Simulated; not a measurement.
# Co8Rh8As8, r2SCAN: a self-consistent calculation at fixed positions

Program: an electronic-structure code (development build), plane waves with its own PAW datasets. The cell is strained, with displaced atoms. It was generated, and needn't be a real material.

## Input

Lengths are in Å, energies in eV and positions fractional. Keys for the starting density, mixing and convergence are left out.

```yaml
crystal:
  lattice:
    - [5.810539, 0.0653, -0.001648]
    - [0.082667, 7.60058, -0.041127]
    - [-0.001958, -0.038586, 6.906338]
  atoms:
    - { symbol: Co, position: [0.851437, 0.126154, 0.069176] }
    - { symbol: Co, position: [0.844985, 0.615465, 0.061796] }
    - { symbol: Co, position: [0.603534, 0.363189, 0.554492] }
    - { symbol: Co, position: [0.627531, 0.872752, 0.559779] }
    - { symbol: Co, position: [0.317549, 0.126665, 0.44967] }
    - { symbol: Co, position: [0.367365, 0.628509, 0.433578] }
    - { symbol: Co, position: [0.135906, 0.367737, 0.962001] }
    - { symbol: Co, position: [0.126747, 0.876583, 0.924457] }
    - { symbol: Rh, position: [0.956669, 0.114012, 0.672663] }
    - { symbol: Rh, position: [0.984054, 0.62407, 0.680534] }
    - { symbol: Rh, position: [0.548733, 0.382192, 0.202651] }
    - { symbol: Rh, position: [0.523673, 0.869301, 0.206409] }
    - { symbol: Rh, position: [0.452882, 0.106254, 0.803946] }
    - { symbol: Rh, position: [0.473047, 0.621064, 0.831425] }
    - { symbol: Rh, position: [0.021473, 0.371931, 0.294256] }
    - { symbol: Rh, position: [0.984081, 0.870704, 0.343169] }
    - { symbol: As, position: [0.242274, 0.117973, 0.122411] }
    - { symbol: As, position: [0.252811, 0.624218, 0.116699] }
    - { symbol: As, position: [0.25041, 0.366168, 0.628432] }
    - { symbol: As, position: [0.229192, 0.877386, 0.625635] }
    - { symbol: As, position: [0.742285, 0.115477, 0.383151] }
    - { symbol: As, position: [0.762312, 0.645035, 0.388537] }
    - { symbol: As, position: [0.776599, 0.372634, 0.885489] }
    - { symbol: As, position: [0.764324, 0.861157, 0.862796] }
kpoints:
  mp_grid: { grid: [3, 3, 3], shift: [0.0, 0.0, 0.5] }
magnetization:
  spin_polarized: false
scf:
  occupations: { method: gaussian, width: 0.1111 }
  lower_state_search: "off"
hamiltonian:
  pseudopotentials: { kind: paw }
  xc: r2scan
basis:
  ecutwfc: 500
```

## Result

- Free energy: -131293.0712 eV per cell, -5470.5446 eV per atom (its zero depends on the PAW datasets)
- Energy extrapolated to zero smearing: -131293.0120 eV per cell
- Valence electrons: 392
- k-points at the start of the run: 14
- Spin: not polarised

Electrons near each atom are the smooth valence density's integral over a sphere (radii in Å: Co 1.39, Rh 1.40, As 1.40). The spheres may overlap, only waves up to 11 Å⁻¹ are summed, and the values aren't ionic charges.

| Atom | Electrons |
|---|---|
| Co 1 | 17.22 |
| Co 2 | 17.27 |
| Co 3 | 17.27 |
| Co 4 | 17.52 |
| Co 5 | 17.31 |
| Co 6 | 17.16 |
| Co 7 | 17.45 |
| Co 8 | 17.44 |
| Rh 9 | 16.58 |
| Rh 10 | 16.54 |
| Rh 11 | 16.44 |
| Rh 12 | 16.47 |
| Rh 13 | 16.44 |
| Rh 14 | 16.42 |
| Rh 15 | 16.48 |
| Rh 16 | 16.73 |
| As 17 | 14.64 |
| As 18 | 14.68 |
| As 19 | 14.83 |
| As 20 | 15.00 |
| As 21 | 14.89 |
| As 22 | 15.06 |
| As 23 | 14.75 |
| As 24 | 14.79 |

Long-wave Fourier components of the smooth valence density, as its integral over the cell times exp(-iG·r), in electrons:

| h k l | d, Å | Re | Im |
|---|---|---|---|
| 0 1 0 | 7.599 | 3.63 | 3.04 |
| 0 0 1 | 6.906 | -6.34 | -1.25 |
| 1 0 0 | 5.809 | 5.75 | 2.07 |
| 0 1 -1 | 5.139 | -7.00 | -9.73 |
| 0 1 1 | 5.083 | -13.9 | 3.73 |
| 1 1 0 | 4.665 | -2.00 | -2.20 |
| 1 -1 0 | 4.567 | 10.2 | 2.15 |
| 1 0 -1 | 4.447 | 21.5 | -1.33 |
| 1 0 1 | 4.445 | 36.9 | 3.03 |
| 1 1 -1 | 3.878 | 4.68 | -11.5 |
| 1 1 1 | 3.853 | -4.40 | -10.2 |
| 1 -1 1 | 3.820 | 0.20 | 3.65 |
| 0 2 0 | 3.799 | -2.01 | 0.51 |
| 1 -1 -1 | 3.798 | -17.1 | 3.03 |

This state isn't known to be the ground state.
